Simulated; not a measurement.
# GaNi2Hf, PBE: a self-consistent calculation at fixed positions

Program: an electronic-structure code (development build), plane waves with its own PAW datasets. The cell matches entry 1523077 of the Crystallography Open Database, at 1.044 times its volume per atom.

## Input

Lengths are in Å, energies in eV and positions fractional. Keys for the starting density, mixing and convergence are left out.

```yaml
crystal:
  lattice:
    - [0.0, 3.066259, 3.066259]
    - [3.066259, 0.0, 3.066259]
    - [3.066259, 3.066259, 0.0]
  atoms:
    - { symbol: Ga, position: [0.0, 0.0, 0.0] }
    - { symbol: Ni, position: [0.25, 0.25, 0.25] }
    - { symbol: Ni, position: [0.75, 0.75, 0.75] }
    - { symbol: Hf, position: [0.5, 0.5, 0.5] }
kpoints:
  mp_grid: { grid: [5, 5, 5], shift: [0.0, 0.0, 0.0] }
magnetization:
  spin_polarized: false
scf:
  occupations: { method: fermi_dirac }
  lower_state_search: "off"
hamiltonian:
  pseudopotentials: { kind: paw }
  xc: pbe
basis:
  ecutwfc: 420
```

## Result

- Free energy: -31186.0148 eV per cell, -7796.5037 eV per atom (its zero depends on the PAW datasets)
- Energy extrapolated to zero smearing: -31185.9638 eV per cell
- Valence electrons: 75
- k-points at the start of the run: 10
- Spin: not polarised

Electrons near each atom are the smooth valence density's integral over a sphere (radii in Å: Ga 1.40, Ni 1.38, Hf 1.40). The spheres may overlap, only waves up to 11 Å⁻¹ are summed, and the values aren't ionic charges.

| Atom | Electrons |
|---|---|
| Ga 1 | 12.28 |
| Ni 2 | 17.78 |
| Ni 3 | 17.78 |
| Hf 4 | 24.11 |

Long-wave Fourier components of the smooth valence density, as its integral over the cell times exp(-iG·r), in electrons:

| h k l | d, Å | Re | Im |
|---|---|---|---|
| 1 1 1 | 3.541 | -9.28 | 0.00 |
| 0 0 1 | 3.541 | -9.28 | 0.00 |
| 0 1 0 | 3.541 | -9.28 | 0.00 |
| 1 0 0 | 3.541 | -9.28 | 0.00 |
| 0 1 1 | 3.066 | -0.75 | 0.00 |
| 1 0 1 | 3.066 | -0.75 | 0.00 |
| 1 1 0 | 3.066 | -0.75 | 0.00 |
| 1 2 1 | 2.168 | 42.9 | 0.00 |
| 2 1 1 | 2.168 | 42.9 | 0.00 |
| 0 1 -1 | 2.168 | 42.9 | 0.00 |
| 1 0 -1 | 2.168 | 42.9 | 0.00 |
| 1 1 2 | 2.168 | 42.9 | 0.00 |
| 1 -1 0 | 2.168 | 42.9 | 0.00 |
| 0 2 1 | 1.849 | -4.50 | 0.00 |

This state isn't known to be the ground state.
